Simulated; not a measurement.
# Be12S11C, PBE: a self-consistent calculation at fixed positions

Program: an electronic-structure code (development build), plane waves with its own PAW datasets. The cell is a crystal's, with a point defect. It was generated, and needn't be a real material.

## Input

Lengths are in Å, energies in eV and positions fractional. Keys for the starting density, mixing and convergence are left out.

```yaml
crystal:
  lattice:
    - [0.0, 4.8836522, 4.8836522]
    - [4.8836522, 0.0, 4.8836522]
    - [7.32547831, 7.32547831, 0.0]
  atoms:
    - { symbol: Be, position: [0.0, 0.0, 0.0] }
    - { symbol: Be, position: [0.0, 0.0, 0.333333333] }
    - { symbol: Be, position: [0.0, 0.0, 0.666666667] }
    - { symbol: Be, position: [0.0, 0.5, 0.0] }
    - { symbol: Be, position: [0.0, 0.5, 0.333333333] }
    - { symbol: Be, position: [0.0, 0.5, 0.666666667] }
    - { symbol: Be, position: [0.5, 0.0, 0.0] }
    - { symbol: Be, position: [0.5, 0.0, 0.333333333] }
    - { symbol: Be, position: [0.5, 0.0, 0.666666667] }
    - { symbol: Be, position: [0.5, 0.5, 0.0] }
    - { symbol: Be, position: [0.5, 0.5, 0.333333333] }
    - { symbol: Be, position: [0.5, 0.5, 0.666666667] }
    - { symbol: S, position: [0.125, 0.125, 0.083333333] }
    - { symbol: S, position: [0.125, 0.125, 0.416666667] }
    - { symbol: S, position: [0.125, 0.125, 0.75] }
    - { symbol: S, position: [0.125, 0.625, 0.083333333] }
    - { symbol: S, position: [0.125, 0.625, 0.416666667] }
    - { symbol: S, position: [0.125, 0.625, 0.75] }
    - { symbol: S, position: [0.625, 0.125, 0.083333333] }
    - { symbol: S, position: [0.625, 0.125, 0.416666667] }
    - { symbol: S, position: [0.625, 0.125, 0.75] }
    - { symbol: S, position: [0.625, 0.625, 0.083333333] }
    - { symbol: S, position: [0.625, 0.625, 0.416666667] }
    - { symbol: C, position: [0.625, 0.625, 0.75], spin: 2.0 }
kpoints:
  mp_grid: { grid: [3, 3, 2], shift: [0.5, 0.5, 0.5] }
magnetization:
  spin_polarized: true
scf:
  occupations: { method: fermi_dirac, width: 0.0265 }
hamiltonian:
  pseudopotentials: { kind: paw }
  xc: pbe
basis:
  ecutwfc: 420
```

## Result

- Free energy: -11305.4389 eV per cell, -471.0600 eV per atom (its zero depends on the PAW datasets)
- Energy extrapolated to zero smearing: -11305.4349 eV per cell
- Valence electrons: 94
- k-points at the start of the run: 6
- Spin: collinear
- Total spin moment of the cell: about 2.0 μB

Electrons near each atom are the smooth valence density's integral over a sphere (radii in Å: Be 1.31, S 1.32, C 1.06). The spheres may overlap, only waves up to 11 Å⁻¹ are summed, and the values aren't ionic charges. The spin moments are the program's own, from other spheres that don't overlap.

| Atom | Electrons | Spin moment, μB |
|---|---|---|
| Be 1 | 2.35 | 0.00 |
| Be 2 | 2.35 | 0.00 |
| Be 3 | 2.35 | 0.00 |
| Be 4 | 2.35 | 0.00 |
| Be 5 | 2.35 | 0.00 |
| Be 6 | 2.18 | 0.03 |
| Be 7 | 2.35 | 0.00 |
| Be 8 | 2.35 | 0.00 |
| Be 9 | 2.18 | 0.03 |
| Be 10 | 2.16 | 0.05 |
| Be 11 | 2.35 | 0.01 |
| Be 12 | 2.16 | 0.05 |
| S 13 | 5.57 | 0.00 |
| S 14 | 5.57 | 0.00 |
| S 15 | 5.55 | 0.03 |
| S 16 | 5.56 | 0.01 |
| S 17 | 5.56 | 0.01 |
| S 18 | 5.55 | 0.03 |
| S 19 | 5.56 | 0.01 |
| S 20 | 5.56 | 0.01 |
| S 21 | 5.55 | 0.03 |
| S 22 | 5.56 | 0.02 |
| S 23 | 5.56 | 0.02 |
| C 24 | 3.35 | 0.89 |

Long-wave Fourier components of the smooth valence density, as its integral over the cell times exp(-iG·r), in electrons:

| h k l | d, Å | Re | Im |
|---|---|---|---|
| 0 0 1 | 8.459 | 0.00 | -1.62 |
| 1 1 1 | 5.981 | -1.33 | 0.00 |
| 0 1 1 | 5.639 | 0.90 | 0.91 |
| 1 0 1 | 5.639 | 0.90 | 0.91 |
| 0 1 0 | 5.639 | 0.94 | -0.92 |
| 1 0 0 | 5.639 | 0.94 | -0.92 |
| 1 1 2 | 4.884 | -0.02 | -1.08 |
| 1 1 0 | 4.884 | -0.01 | 1.09 |
| 0 0 2 | 4.229 | 0.88 | 0.03 |
| 0 1 2 | 4.103 | -0.59 | 0.59 |
| 1 0 2 | 4.103 | -0.59 | 0.59 |
| 0 1 -1 | 4.103 | -0.59 | -0.62 |
| 1 0 -1 | 4.103 | -0.59 | -0.62 |
| 1 1 3 | 3.453 | 0.52 | 0.00 |

This state isn't known to be the ground state.
